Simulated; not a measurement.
# Tb6In2N2, PBE: a self-consistent calculation at fixed positions

Program: an electronic-structure code (development build), plane waves with its own PAW datasets. The cell is strained, with displaced atoms. It was generated, and needn't be a real material.

## Input

Lengths are in Å, energies in eV and positions fractional. Keys for the starting density, mixing and convergence are left out.

```yaml
crystal:
  lattice:
    - [4.557288, 0.033883, -4.677925]
    - [0.138434, 4.999691, 0.104551]
    - [4.824893, 0.242985, 4.94553]
  atoms:
    - { symbol: Tb, position: [0.250138, 0.50136, 0.249957], spin: 6.0 }
    - { symbol: Tb, position: [0.743978, 0.497912, 0.750329], spin: 6.0 }
    - { symbol: Tb, position: [0.255936, 0.495617, 0.746335], spin: 6.0 }
    - { symbol: Tb, position: [0.750981, 0.501591, 0.252008], spin: 6.0 }
    - { symbol: Tb, position: [0.997167, 0.003206, 0.49126], spin: 6.0 }
    - { symbol: Tb, position: [0.503946, 0.005307, 0.000475], spin: 6.0 }
    - { symbol: In, position: [0.004311, 0.001383, 0.996429] }
    - { symbol: In, position: [0.497377, 0.997363, 0.498304] }
    - { symbol: "N", position: [0.992051, 0.507556, 0.502866] }
    - { symbol: "N", position: [0.496425, 0.502132, 0.006257] }
kpoints:
  mp_grid: { grid: [3, 4, 3], shift: [0.0, 0.0, 0.0] }
magnetization:
  spin_polarized: true
scf:
  occupations: { method: fermi_dirac }
hamiltonian:
  pseudopotentials: { kind: paw }
  xc: pbe
basis:
  ecutwfc: 420
```

## Result

- Free energy: -71635.3327 eV per cell, -7163.5333 eV per atom (its zero depends on the PAW datasets)
- Energy extrapolated to zero smearing: -71634.8690 eV per cell
- Valence electrons: 150
- k-points at the start of the run: 19
- Spin: collinear
- Total spin moment of the cell: about 35.6 μB

Electrons near each atom are the smooth valence density's integral over a sphere (radii in Å: Tb 1.40, In 1.40, N 1.02). The spheres may overlap, only waves up to 11 Å⁻¹ are summed, and the values aren't ionic charges. The spin moments are the program's own, from other spheres that don't overlap.

| Atom | Electrons | Spin moment, μB |
|---|---|---|
| Tb 1 | 16.85 | 5.76 |
| Tb 2 | 16.85 | 5.77 |
| Tb 3 | 16.87 | 5.77 |
| Tb 4 | 16.90 | 5.76 |
| Tb 5 | 16.80 | 5.77 |
| Tb 6 | 16.80 | 5.78 |
| In 7 | 11.55 | -0.02 |
| In 8 | 11.56 | -0.02 |
| N 9 | 4.86 | -0.02 |
| N 10 | 4.87 | -0.02 |

Long-wave Fourier components of the smooth valence density, as its integral over the cell times exp(-iG·r), in electrons:

| h k l | d, Å | Re | Im |
|---|---|---|---|
| 0 0 1 | 6.894 | -0.54 | -0.95 |
| 1 0 0 | 6.528 | -1.18 | 0.34 |
| 0 1 0 | 4.990 | -18.5 | -0.81 |
| 1 0 -1 | 4.803 | -18.3 | 1.28 |
| 1 0 1 | 4.680 | -18.1 | -1.54 |
| 0 1 1 | 4.183 | 1.32 | -1.18 |
| 1 1 0 | 3.986 | 0.77 | 0.17 |
| 1 -1 0 | 3.943 | 1.19 | -0.05 |
| 0 1 -1 | 3.915 | -0.33 | 0.03 |
| 1 -1 -1 | 3.532 | -0.74 | -0.99 |
| 1 1 1 | 3.512 | -0.66 | 0.91 |
| 0 0 2 | 3.447 | -0.83 | 1.22 |
| 1 1 -1 | 3.393 | -0.69 | 0.38 |
| 1 -1 1 | 3.323 | -0.73 | 0.20 |

This state isn't known to be the ground state. An open f shell has many self-consistent states, and a run often ends in a higher one.
